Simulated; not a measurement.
# Cl6K2Mn, a composed functional: a self-consistent calculation at fixed positions

Program: an electronic-structure code (development build), plane waves with its own PAW datasets. The cell is strained, with displaced atoms. It was generated, and needn't be a real material.

## Input

Lengths are in Å, energies in eV and positions fractional. Keys for the starting density, mixing and convergence are left out.

```yaml
crystal:
  lattice:
    - [0.20391, 4.880197, 4.907863]
    - [4.858426, 0.07533, 5.036443]
    - [4.782821, 4.933172, 0.150935]
  atoms:
    - { symbol: Cl, position: [0.759049, 0.240424, 0.253384] }
    - { symbol: Cl, position: [0.266143, 0.775196, 0.195122] }
    - { symbol: Cl, position: [0.250907, 0.764163, 0.764696] }
    - { symbol: Cl, position: [0.749381, 0.253321, 0.773046] }
    - { symbol: Cl, position: [0.205684, 0.27176, 0.742718] }
    - { symbol: Cl, position: [0.751283, 0.776307, 0.224986] }
    - { symbol: K, position: [0.246139, 0.27043, 0.228734] }
    - { symbol: K, position: [0.75067, 0.742321, 0.734277] }
    - { symbol: Mn, position: [0.001526, 0.017346, 0.990726] }
kpoints:
  mp_grid: { grid: [4, 3, 3], shift: [0.5, 0.5, 0.0] }
magnetization:
  spin_polarized: false
scf:
  occupations: { method: gaussian, width: 0.188 }
  lower_state_search: "off"
hamiltonian:
  pseudopotentials: { kind: paw }
  xc: { exchange: slater, correlation: pbe }
basis:
  ecutwfc: 420
```

## Result

- Free energy: -12932.3851 eV per cell, -1436.9317 eV per atom (its zero depends on the PAW datasets)
- Energy extrapolated to zero smearing: -12932.2579 eV per cell
- Valence electrons: 75
- k-points at the start of the run: 18
- Spin: not polarised

Electrons near each atom are the smooth valence density's integral over a sphere (radii in Å: Cl 1.28, K 1.40, Mn 1.40). The spheres may overlap, only waves up to 11 Å⁻¹ are summed, and the values aren't ionic charges.

| Atom | Electrons |
|---|---|
| Cl 1 | 6.11 |
| Cl 2 | 6.12 |
| Cl 3 | 6.12 |
| Cl 4 | 6.13 |
| Cl 5 | 6.13 |
| Cl 6 | 6.09 |
| K 7 | 7.79 |
| K 8 | 7.80 |
| Mn 9 | 14.77 |

Long-wave Fourier components of the smooth valence density, as the integral over the cell of the density times exp(-iG·r), in electrons:

| h k l | d, Å | Re | Im |
|---|---|---|---|
| 1 1 1 | 5.739 | 17.6 | -0.75 |
| 0 1 0 | 5.620 | 13.6 | -1.46 |
| 0 0 1 | 5.503 | 17.1 | 1.08 |
| 1 0 0 | 5.421 | 14.5 | 0.16 |
| 1 1 0 | 4.890 | 9.54 | -2.90 |
| 1 0 1 | 4.868 | 9.58 | -0.09 |
| 0 1 1 | 4.712 | 9.50 | -1.34 |
| 1 2 1 | 3.496 | 13.9 | -0.91 |
| 2 1 1 | 3.456 | 14.3 | -1.82 |
| 0 1 -1 | 3.444 | 14.4 | 0.29 |
| 1 1 2 | 3.431 | 14.3 | 4.57 |
| 1 -1 0 | 3.341 | 13.3 | 3.63 |
| 1 0 -1 | 3.299 | 13.4 | -3.46 |
| 2 2 1 | 2.997 | 7.88 | -2.20 |

This state isn't known to be the ground state. Spin polarisation was switched off, and a magnetic state may lie much lower.
